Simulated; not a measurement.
# OPa, RPBE with spin-orbit coupling: a self-consistent calculation at fixed positions

Program: an electronic-structure code (development build), plane waves with its own PAW datasets. The cell matches entry 2311026 of the Crystallography Open Database, at 1.010 times its volume per atom.

## Input

Lengths are in Å, energies in eV and positions fractional. Keys for the starting density, mixing and convergence are left out.

```yaml
crystal:
  lattice:
    - [0.0, 2.489033, 2.489033]
    - [2.489033, 0.0, 2.489033]
    - [2.489033, 2.489033, 0.0]
  atoms:
    - { symbol: O, position: [0.0, 0.0, 0.0] }
    - { symbol: Pa, position: [0.5, 0.5, 0.5] }
kpoints:
  mp_grid: { grid: [6, 6, 6], shift: [0.0, 0.0, 0.0] }
magnetization:
  noncollinear: true
  spin_orbit: true
scf:
  occupations: { method: fermi_dirac }
hamiltonian:
  pseudopotentials: { kind: paw_fr }
  xc: rpbe
basis:
  ecutwfc: 420
```

## Result

- Free energy: -14316.6071 eV per cell, -7158.3036 eV per atom (its zero depends on the PAW datasets)
- Energy extrapolated to zero smearing: -14316.5350 eV per cell
- Valence electrons: 19
- k-points at the start of the run: 16
- Spin: spinor wavefunctions, with every site's spin moment under 0.01 μB

Electrons near each atom are the smooth valence density's integral over a sphere (radii in Å: O 0.95, Pa 1.40). The spheres may overlap, only waves up to 11 Å⁻¹ are summed, and the values aren't ionic charges.

| Atom | Electrons |
|---|---|
| O 1 | 5.70 |
| Pa 2 | 9.88 |

Long-wave Fourier components of the smooth valence density, as its integral over the cell times exp(-iG·r), in electrons:

| h k l | d, Å | Re | Im |
|---|---|---|---|
| 0 0 1 | 2.874 | -0.12 | 0.00 |
| 0 1 0 | 2.874 | -0.12 | 0.00 |
| 1 0 0 | 2.874 | -0.12 | 0.00 |
| 1 1 1 | 2.874 | -0.12 | 0.00 |
| 0 1 1 | 2.489 | 7.01 | 0.00 |
| 1 0 1 | 2.489 | 7.01 | 0.00 |
| 1 1 0 | 2.489 | 7.01 | 0.00 |
| 0 1 -1 | 1.760 | 3.48 | 0.00 |
| 1 0 -1 | 1.760 | 3.48 | 0.00 |
| 1 1 2 | 1.760 | 3.48 | 0.00 |
| 1 2 1 | 1.760 | 3.48 | 0.00 |
| 1 -1 0 | 1.760 | 3.48 | 0.00 |
| 2 1 1 | 1.760 | 3.48 | 0.00 |
| 0 1 2 | 1.501 | 1.51 | 0.00 |

This state isn't known to be the ground state.
